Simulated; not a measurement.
# Bi6P4, HSE06: a self-consistent calculation at fixed positions

Program: an electronic-structure code (development build), plane waves with its own PAW datasets. The cell is a known structure type with other elements put in, at an estimated volume. It was generated, and needn't be a real material.

## Input

Lengths are in Å, energies in eV and positions fractional. Keys for the starting density, mixing and convergence are left out.

```yaml
crystal:
  lattice:
    - [6.59993, 0.0, 0.0]
    - [0.0, 6.59993, 0.0]
    - [0.0, 0.0, 6.59993]
  atoms:
    - { symbol: Bi, position: [0.0, 0.5, 0.5] }
    - { symbol: Bi, position: [0.0, 0.5, 0.0] }
    - { symbol: Bi, position: [0.5, 0.0, 0.5] }
    - { symbol: Bi, position: [0.0, 0.0, 0.5] }
    - { symbol: Bi, position: [0.5, 0.0, 0.0] }
    - { symbol: Bi, position: [0.5, 0.5, 0.0] }
    - { symbol: P, position: [0.25, 0.25, 0.25] }
    - { symbol: P, position: [0.25, 0.75, 0.75] }
    - { symbol: P, position: [0.75, 0.75, 0.25] }
    - { symbol: P, position: [0.75, 0.25, 0.75] }
kpoints:
  mp_grid: { grid: [2, 2, 2], shift: [0, 0, 0] }
magnetization:
  spin_polarized: false
scf:
  occupations: { method: fermi_dirac, width: 0.0869 }
hamiltonian:
  pseudopotentials: { kind: paw }
  xc: hse06
basis:
  ecutwfc: 420
```

## Result

The hybrid ran on the mesh above. Its free energy and density were then corrected to a 3×3×3 mesh, by adding the change that a PBE run showed between the two meshes.

- Free energy: -77420.4591 eV per cell, -7742.0459 eV per atom (its zero depends on the PAW datasets)
- Valence electrons: 110
- k-points at the start of the run: 4
- Spin: not polarised

Electrons near each atom are the smooth valence density's integral over a sphere (radii in Å: Bi 1.40, P 1.39). The spheres may overlap, only waves up to 11 Å⁻¹ are summed, and the values aren't ionic charges.

| Atom | Electrons |
|---|---|
| Bi 1 | 12.81 |
| Bi 2 | 12.81 |
| Bi 3 | 12.81 |
| Bi 4 | 12.81 |
| Bi 5 | 12.81 |
| Bi 6 | 12.81 |
| P 7 | 4.34 |
| P 8 | 4.34 |
| P 9 | 4.34 |
| P 10 | 4.34 |

Long-wave Fourier components of the smooth valence density, as its integral over the cell times exp(-iG·r), in electrons:

| h k l | d, Å | Re | Im |
|---|---|---|---|
| 0 1 1 | 4.667 | -22.1 | 0.00 |
| 0 1 -1 | 4.667 | -22.1 | 0.00 |
| 1 0 1 | 4.667 | -22.1 | 0.00 |
| 1 0 -1 | 4.667 | -22.1 | 0.00 |
| 1 1 0 | 4.667 | -22.1 | 0.00 |
| 1 -1 0 | 4.667 | -22.1 | 0.00 |
| 1 1 1 | 3.811 | 0.00 | 10.7 |
| 1 1 -1 | 3.811 | 0.00 | -10.7 |
| 1 -1 1 | 3.811 | 0.00 | -10.7 |
| 1 -1 -1 | 3.811 | 0.00 | 10.7 |
| 0 0 2 | 3.300 | 43.6 | 0.00 |
| 0 2 0 | 3.300 | 43.6 | 0.00 |
| 2 0 0 | 3.300 | 43.6 | 0.00 |
| 1 1 2 | 2.694 | -13.8 | 0.00 |

This state isn't known to be the ground state.
